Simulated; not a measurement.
# CSi, a composed functional: a self-consistent calculation at fixed positions

Program: an electronic-structure code (development build), plane waves with its own PAW datasets. The system is an isolated atom, molecule or cluster in a periodic box.

## Input

Lengths are in Å, energies in eV and positions fractional. Keys for the starting density, mixing and convergence are left out.

```yaml
crystal:
  lattice:
    - [10.000671, 0.0, 0.0]
    - [0.0, 12.333093, 0.0]
    - [0.0, 0.0, 11.946039]
  atoms:
    - { symbol: C, position: [0.865062, 0.074841, 0.649418] }
    - { symbol: Si, position: [0.844674, 0.96712, 0.764442] }
kpoints:
  mp_grid: { grid: [1, 1, 1], shift: [0.0, 0.0, 0.0] }
magnetization:
  spin_polarized: false
scf:
  occupations: { method: fermi_dirac, width: 0.0811 }
  lower_state_search: "off"
hamiltonian:
  pseudopotentials: { kind: paw }
  xc: { exchange: r2scan, correlation: pbesol }
basis:
  ecutwfc: 500
```

## Result

- Free energy: -884.4945 eV per cell, -442.2472 eV per atom (its zero depends on the PAW datasets)
- Energy extrapolated to zero smearing: -884.3463 eV per cell
- Valence electrons: 8
- k-points at the start of the run: 1
- Spin: not polarised

Electrons near each atom are the smooth valence density's integral over a sphere (radii in Å: C 1.06, Si 1.40). The spheres may overlap, only waves up to 11 Å⁻¹ are summed, and the values aren't ionic charges.

| Atom | Electrons |
|---|---|
| C 1 | 3.20 |
| Si 2 | 2.96 |

Long-wave Fourier components of the smooth valence density, as its integral over the cell times exp(-iG·r), in electrons:

| h k l | d, Å | Re | Im |
|---|---|---|---|
| 0 1 0 | 12.333 | 7.00 | -1.12 |
| 0 0 1 | 11.946 | -2.07 | 6.69 |
| 1 0 0 | 10.001 | 4.51 | 5.76 |
| 0 1 1 | 8.581 | -1.00 | 7.04 |
| 0 1 -1 | 8.581 | -2.50 | -4.72 |
| 1 1 0 | 7.768 | 4.69 | 4.25 |
| 1 -1 0 | 7.768 | 3.18 | 5.84 |
| 1 0 1 | 7.668 | -6.16 | 2.29 |
| 1 0 -1 | 7.668 | 3.49 | -5.18 |
| 1 1 1 | 6.512 | -5.64 | 3.27 |
| 1 1 -1 | 6.512 | 1.74 | -4.28 |
| 1 -1 1 | 6.512 | -5.11 | 0.84 |
| 1 -1 -1 | 6.512 | 4.49 | -4.71 |
| 0 2 0 | 6.167 | 4.57 | -1.78 |

This state isn't known to be the ground state.
